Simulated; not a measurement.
# Na2O10Sn2Ta2, r2SCAN: a self-consistent calculation at fixed positions

Program: an electronic-structure code (development build), plane waves with its own PAW datasets. The cell is a slab in vacuum. It was generated, and needn't be a real material.

## Input

Lengths are in Å, energies in eV and positions fractional. Keys for the starting density, mixing and convergence are left out.

```yaml
crystal:
  lattice:
    - [7.893224, 0.0, 0.0]
    - [1.61976, -5.602188, 0.0]
    - [0.0, 0.0, 14.834764]
  atoms:
    - { symbol: Na, position: [0.390788, 0.487509, 0.177266] }
    - { symbol: Na, position: [0.980277, 0.991368, 0.306436] }
    - { symbol: O, position: [0.314039, 0.850788, 0.083093] }
    - { symbol: O, position: [0.776627, 0.01623, 0.040944] }
    - { symbol: Sn, position: [0.884735, 0.505056, 0.17995] }
    - { symbol: Sn, position: [0.482117, 0.992832, 0.315153] }
    - { symbol: O, position: [0.810597, 0.428364, 0.290266] }
    - { symbol: O, position: [0.028877, 0.191601, 0.155544] }
    - { symbol: O, position: [0.554959, 0.053084, 0.192127] }
    - { symbol: O, position: [0.350653, 0.286085, 0.331272] }
    - { symbol: Ta, position: [0.040725, 0.931815, 0.063233] }
    - { symbol: Ta, position: [0.547126, 0.947487, 0.063441] }
    - { symbol: O, position: [0.018343, 0.703205, 0.169475] }
    - { symbol: O, position: [0.693818, 0.58871, 0.107691] }
    - { symbol: O, position: [0.345399, 0.780653, 0.313258] }
    - { symbol: O, position: [0.403973, 0.267067, 0.024674] }
kpoints:
  mp_grid: { grid: [3, 3, 1], shift: [0.0, 0.5, 0.0] }
magnetization:
  spin_polarized: false
scf:
  occupations: { method: fermi_dirac, width: 0.021 }
  lower_state_search: "off"
hamiltonian:
  pseudopotentials: { kind: paw }
  xc: r2scan
basis:
  ecutwfc: 500
```

## Result

- Free energy: -40623.5455 eV per cell, -2538.9716 eV per atom (its zero depends on the PAW datasets)
- Energy extrapolated to zero smearing: -40623.5365 eV per cell
- Valence electrons: 132
- k-points at the start of the run: 5
- Spin: not polarised

Electrons near each atom are the smooth valence density's integral over a sphere (radii in Å: Na 1.40, O 0.95, Sn 1.40, Ta 1.40). The spheres may overlap, only waves up to 11 Å⁻¹ are summed, and the values aren't ionic charges.

| Atom | Electrons |
|---|---|
| Na 1 | 8.20 |
| Na 2 | 8.12 |
| O 3 | 5.65 |
| O 4 | 5.71 |
| Sn 5 | 13.84 |
| Sn 6 | 13.18 |
| O 7 | 5.66 |
| O 8 | 5.73 |
| O 9 | 5.72 |
| O 10 | 5.68 |
| Ta 11 | 10.98 |
| Ta 12 | 11.27 |
| O 13 | 5.81 |
| O 14 | 5.80 |
| O 15 | 5.60 |
| O 16 | 5.56 |

Long-wave Fourier components of the smooth valence density, as its integral over the cell times exp(-iG·r), in electrons:

| h k l | d, Å | Re | Im |
|---|---|---|---|
| 0 0 1 | 14.835 | 47.1 | -92.0 |
| 1 0 0 | 7.583 | -8.39 | 1.50 |
| 0 0 2 | 7.417 | -19.4 | -35.2 |
| 1 0 1 | 6.752 | 3.09 | 9.49 |
| 1 0 -1 | 6.752 | 0.80 | 3.12 |
| 0 1 0 | 5.602 | 21.9 | 4.79 |
| 1 0 2 | 5.302 | 5.24 | -11.1 |
| 1 0 -2 | 5.302 | -13.4 | 9.75 |
| 1 1 0 | 5.258 | -9.30 | -2.58 |
| 0 1 1 | 5.241 | 12.1 | -1.11 |
| 0 1 -1 | 5.241 | 5.98 | 13.6 |
| 1 1 1 | 4.955 | -7.51 | 12.1 |
| 1 1 -1 | 4.955 | 6.49 | -3.36 |
| 0 0 3 | 4.945 | 11.0 | -15.0 |

This state isn't known to be the ground state.
